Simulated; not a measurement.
# CsCl, HSE06: a self-consistent calculation at fixed positions

Program: an electronic-structure code (development build), plane waves with its own PAW datasets. The cell matches entry 9008620 of the Crystallography Open Database, at 1.008 times its volume per atom.

## Input

Lengths are in Å, energies in eV and positions fractional. Keys for the starting density, mixing and convergence are left out.

```yaml
crystal:
  lattice:
    - [0.0, 3.519297, 3.519297]
    - [3.519297, 0.0, 3.519297]
    - [3.519297, 3.519297, 0.0]
  atoms:
    - { symbol: Cs, position: [0.0, 0.0, 0.0] }
    - { symbol: Cl, position: [0.5, 0.5, 0.5] }
kpoints:
  mp_grid: { grid: [3, 3, 3], shift: [0, 0, 0] }
magnetization:
  spin_polarized: false
scf:
  occupations: { method: fermi_dirac }
hamiltonian:
  pseudopotentials: { kind: paw }
  xc: hse06
basis:
  ecutwfc: 420
```

## Result

The hybrid ran on the mesh above. Its free energy and density were then corrected to a 5×5×5 mesh, by adding the change that a PBE run showed between the two meshes.

- Free energy: -6759.9546 eV per cell, -3379.9773 eV per atom (its zero depends on the PAW datasets)
- Valence electrons: 16
- k-points at the start of the run: 4
- Spin: not polarised

Electrons near each atom are the smooth valence density's integral over a sphere (radii in Å: Cs 1.40, Cl 1.28). The spheres may overlap, only waves up to 11 Å⁻¹ are summed, and the values aren't ionic charges.

| Atom | Electrons |
|---|---|
| Cs 1 | 6.69 |
| Cl 2 | 6.22 |

Long-wave Fourier components of the smooth valence density, as its integral over the cell times exp(-iG·r), in electrons:

| h k l | d, Å | Re | Im |
|---|---|---|---|
| 0 1 0 | 4.064 | -0.23 | 0.00 |
| 1 0 0 | 4.064 | -0.23 | 0.00 |
| 0 0 1 | 4.064 | -0.23 | 0.00 |
| 1 1 1 | 4.064 | -0.23 | 0.00 |
| 0 1 1 | 3.519 | 8.36 | 0.00 |
| 1 0 1 | 3.519 | 8.36 | 0.00 |
| 1 1 0 | 3.519 | 8.36 | 0.00 |
| 1 -1 0 | 2.489 | 4.34 | 0.00 |
| 0 1 -1 | 2.489 | 4.34 | 0.00 |
| 1 0 -1 | 2.489 | 4.34 | 0.00 |
| 1 2 1 | 2.489 | 4.34 | 0.00 |
| 2 1 1 | 2.489 | 4.34 | 0.00 |
| 1 1 2 | 2.489 | 4.34 | 0.00 |
| 0 2 1 | 2.122 | -0.70 | 0.00 |

This state isn't known to be the ground state.
